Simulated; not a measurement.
# Pu2O4, PBE +U: a self-consistent calculation at fixed positions

Program: an electronic-structure code (development build), plane waves with its own PAW datasets. The cell is a known structure type with other elements put in, at an estimated volume. It was generated, and needn't be a real material.

## Input

Lengths are in Å, energies in eV and positions fractional. Keys for the starting density, mixing and convergence are left out.

```yaml
crystal:
  lattice:
    - [2.74149735, 2.74149735, 0.0]
    - [-2.74149735, 2.74149735, 0.0]
    - [0.0, 0.0, 5.48299471]
  atoms:
    - { symbol: Pu, position: [0.0, 0.0, 0.0], spin: 4.0 }
    - { symbol: Pu, position: [0.5, 0.5, 0.5], spin: 4.0 }
    - { symbol: O, position: [0.5, 0.0, 0.25] }
    - { symbol: O, position: [0.0, 0.5, 0.75] }
    - { symbol: O, position: [0.5, 0.0, 0.75] }
    - { symbol: O, position: [0.0, 0.5, 0.25] }
kpoints:
  mp_grid: { grid: [5, 5, 4], shift: [0.5, 0.5, 0.5] }
magnetization:
  spin_polarized: true
scf:
  occupations: { method: fermi_dirac }
hamiltonian:
  pseudopotentials: { kind: paw }
  xc: pbe
  hubbard:
    projectors: all-electron-ortho-atomic
    sites: [{ species: Pu, l: f, u_eff: 2.3 }]
basis:
  ecutwfc: 420
```

## Result

- Free energy: -32419.8926 eV per cell, -5403.3154 eV per atom (its zero depends on the PAW datasets)
- Energy extrapolated to zero smearing: -32419.8905 eV per cell
- Valence electrons: 56
- k-points at the start of the run: 50 (the crystal's symmetry wasn't imposed)
- Spin: collinear
- Total spin moment of the cell: about 8.0 μB

Electrons near each atom are the smooth valence density's integral over a sphere (radii in Å: Pu 1.40, O 0.95). The spheres may overlap, only waves up to 11 Å⁻¹ are summed, and the values aren't ionic charges. The spin moments are the program's own, from other spheres that don't overlap.

| Atom | Electrons | Spin moment, μB |
|---|---|---|
| Pu 1 | 13.15 | 3.75 |
| Pu 2 | 13.15 | 3.75 |
| O 3 | 5.70 | -0.08 |
| O 4 | 5.70 | -0.08 |
| O 5 | 5.70 | -0.08 |
| O 6 | 5.70 | -0.08 |

Long-wave Fourier components of the smooth valence density, as the integral over the cell of the density times exp(-iG·r), in electrons:

| h k l | d, Å | Re | Im |
|---|---|---|---|
| 0 1 1 | 3.166 | 15.8 | 0.00 |
| 0 1 -1 | 3.166 | 15.8 | 0.00 |
| 1 0 1 | 3.166 | 15.8 | 0.00 |
| 1 0 -1 | 3.166 | 15.8 | 0.00 |
| 0 0 2 | 2.741 | -4.11 | 0.00 |
| 1 1 0 | 2.741 | -4.12 | 0.00 |
| 1 -1 0 | 2.741 | -4.12 | 0.00 |
| 1 1 2 | 1.938 | 17.9 | 0.00 |
| 1 1 -2 | 1.938 | 17.9 | 0.00 |
| 1 -1 2 | 1.938 | 17.9 | 0.00 |
| 1 -1 -2 | 1.938 | 17.9 | 0.00 |
| 2 0 0 | 1.938 | 17.9 | 0.00 |
| 0 2 0 | 1.938 | 17.9 | 0.00 |
| 1 -2 0 | 1.734 | 0.06 | 0.00 |

This state isn't known to be the ground state. An open f shell has many self-consistent states, and a run often ends in a higher one.
